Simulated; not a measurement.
# B3C2Ce2, PBE: a self-consistent calculation at fixed positions

Program: an electronic-structure code (development build), plane waves with its own PAW datasets. The cell is a known structure type with other elements put in, then strained and with its atoms displaced. It was generated, and needn't be a real material.

## Input

Lengths are in Å, energies in eV and positions fractional. Keys for the starting density, mixing and convergence are left out.

```yaml
crystal:
  lattice:
    - [3.595011, 0.014769, -0.005074]
    - [1.767653, -6.997384, -0.105065]
    - [0.00541, -0.054091, -3.759584]
  atoms:
    - { symbol: B, position: [0.999514, 0.997841, 0.005028] }
    - { symbol: C, position: [0.097405, 0.792179, 0.003294] }
    - { symbol: C, position: [0.88946, 0.21622, 0.999159] }
    - { symbol: B, position: [0.215177, 0.561858, 0.012273] }
    - { symbol: B, position: [0.790156, 0.443796, 0.981982] }
    - { symbol: Ce, position: [0.349301, 0.269936, 0.487784] }
    - { symbol: Ce, position: [0.651681, 0.718579, 0.502887] }
kpoints:
  mp_grid: { grid: [5, 3, 5], shift: [0.5, 0.0, 0.0] }
magnetization:
  spin_polarized: false
scf:
  occupations: { method: fermi_dirac }
  lower_state_search: "off"
hamiltonian:
  pseudopotentials: { kind: paw }
  xc: pbe
basis:
  ecutwfc: 420
```

## Result

- Free energy: -14123.7377 eV per cell, -2017.6768 eV per atom (its zero depends on the PAW datasets)
- Energy extrapolated to zero smearing: -14123.6155 eV per cell
- Valence electrons: 41
- k-points at the start of the run: 38
- Spin: not polarised

Electrons near each atom are the smooth valence density's integral over a sphere (radii in Å: B 1.15, C 1.06, Ce 1.40). The spheres may overlap, only waves up to 11 Å⁻¹ are summed, and the values aren't ionic charges.

| Atom | Electrons |
|---|---|
| B 1 | 3.46 |
| C 2 | 4.16 |
| C 3 | 4.09 |
| B 4 | 3.08 |
| B 5 | 3.11 |
| Ce 6 | 9.43 |
| Ce 7 | 9.44 |

Long-wave Fourier components of the smooth valence density, as its integral over the cell times exp(-iG·r), in electrons:

| h k l | d, Å | Re | Im |
|---|---|---|---|
| 0 1 0 | 7.002 | -3.82 | -0.04 |
| 0 0 1 | 3.758 | -1.32 | -0.41 |
| 0 2 0 | 3.501 | -11.6 | -0.56 |
| 1 0 0 | 3.489 | 0.23 | 0.19 |
| 1 1 0 | 3.475 | -1.68 | -0.19 |
| 0 1 1 | 3.352 | 1.39 | 0.01 |
| 0 1 -1 | 3.272 | 2.01 | 0.18 |
| 1 -1 0 | 2.860 | 5.50 | -0.45 |
| 1 2 0 | 2.837 | 4.80 | 0.60 |
| 0 2 1 | 2.600 | 5.43 | 0.87 |
| 1 1 1 | 2.564 | 9.49 | 0.30 |
| 1 0 -1 | 2.563 | 8.94 | 0.04 |
| 1 0 1 | 2.552 | 7.88 | 0.17 |
| 1 1 -1 | 2.539 | 8.36 | 0.12 |

This state isn't known to be the ground state.
